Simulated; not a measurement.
# F12Re2K4, r2SCAN: a self-consistent calculation at fixed positions

Program: an electronic-structure code (development build), plane waves with its own PAW datasets. The cell is disordered. It was generated, and needn't be a real material.

## Input

Lengths are in Å, energies in eV and positions fractional. Keys for the starting density, mixing and convergence are left out.

```yaml
crystal:
  lattice:
    - [6.740354, -0.664615, -0.971497]
    - [1.977121, 7.523409, 0.598383]
    - [-0.466942, -0.055792, 5.473548]
  atoms:
    - { symbol: F, position: [0.968082, 0.30514, 0.539058] }
    - { symbol: F, position: [0.117657, 0.799694, 0.048962] }
    - { symbol: F, position: [0.696217, 0.476593, 0.056013] }
    - { symbol: F, position: [0.102178, 0.111679, 0.270828] }
    - { symbol: F, position: [0.448964, 0.450929, 0.954555] }
    - { symbol: F, position: [0.762968, 0.959025, 0.107241] }
    - { symbol: F, position: [0.28533, 0.55422, 0.370604] }
    - { symbol: F, position: [0.35515, 0.714654, 0.21062] }
    - { symbol: F, position: [0.573226, 0.7783, 0.179439] }
    - { symbol: F, position: [0.868161, 0.04387, 0.378627] }
    - { symbol: F, position: [0.634536, 0.292438, 0.906549] }
    - { symbol: F, position: [0.334107, 0.283204, 0.732832] }
    - { symbol: Re, position: [0.930172, 0.043694, 0.812263] }
    - { symbol: Re, position: [0.359183, 0.034134, 0.032114] }
    - { symbol: K, position: [0.574331, 0.293136, 0.412065] }
    - { symbol: K, position: [0.072666, 0.407658, 0.000501] }
    - { symbol: K, position: [0.501095, 0.729557, 0.697615] }
    - { symbol: K, position: [0.944949, 0.703102, 0.452154] }
kpoints:
  mp_grid: { grid: [3, 3, 4], shift: [0.0, 0.5, 0.5] }
magnetization:
  spin_polarized: false
scf:
  occupations: { method: fermi_dirac }
  lower_state_search: "off"
hamiltonian:
  pseudopotentials: { kind: paw }
  xc: r2scan
basis:
  ecutwfc: 500
```

## Result

- Free energy: -37623.2951 eV per cell, -2090.1831 eV per atom (its zero depends on the PAW datasets)
- Energy extrapolated to zero smearing: -37623.0740 eV per cell
- Valence electrons: 150
- k-points at the start of the run: 18
- Spin: not polarised

Electrons near each atom are the smooth valence density's integral over a sphere (radii in Å: F 0.96, Re 1.40, K 1.40). The spheres may overlap, only waves up to 11 Å⁻¹ are summed, and the values aren't ionic charges.

| Atom | Electrons |
|---|---|
| F 1 | 6.63 |
| F 2 | 6.68 |
| F 3 | 6.65 |
| F 4 | 6.59 |
| F 5 | 6.63 |
| F 6 | 6.67 |
| F 7 | 6.66 |
| F 8 | 6.65 |
| F 9 | 6.67 |
| F 10 | 6.66 |
| F 11 | 6.63 |
| F 12 | 6.60 |
| Re 13 | 12.87 |
| Re 14 | 12.92 |
| K 15 | 7.89 |
| K 16 | 7.88 |
| K 17 | 7.85 |
| K 18 | 7.84 |

Long-wave Fourier components of the smooth valence density, as the integral over the cell of the density times exp(-iG·r), in electrons:

| h k l | d, Å | Re | Im |
|---|---|---|---|
| 0 1 0 | 7.694 | 8.67 | -8.44 |
| 1 0 0 | 6.583 | -2.69 | -2.91 |
| 1 1 0 | 5.449 | 22.2 | 0.54 |
| 0 0 1 | 5.337 | 24.5 | -13.2 |
| 1 0 -1 | 4.719 | -10.8 | -6.12 |
| 1 -1 0 | 4.649 | 12.6 | 12.0 |
| 0 1 1 | 4.560 | 24.2 | -1.99 |
| 0 1 -1 | 4.229 | -8.81 | 3.32 |
| 1 1 -1 | 4.102 | 2.76 | -6.71 |
| 1 -1 -1 | 3.948 | -3.73 | -20.1 |
| 0 2 0 | 3.847 | -0.80 | 2.32 |
| 1 0 1 | 3.740 | -16.1 | -3.58 |
| 1 2 0 | 3.579 | 4.07 | -3.88 |
| 1 1 1 | 3.577 | -1.29 | -7.99 |

This state isn't known to be the ground state.
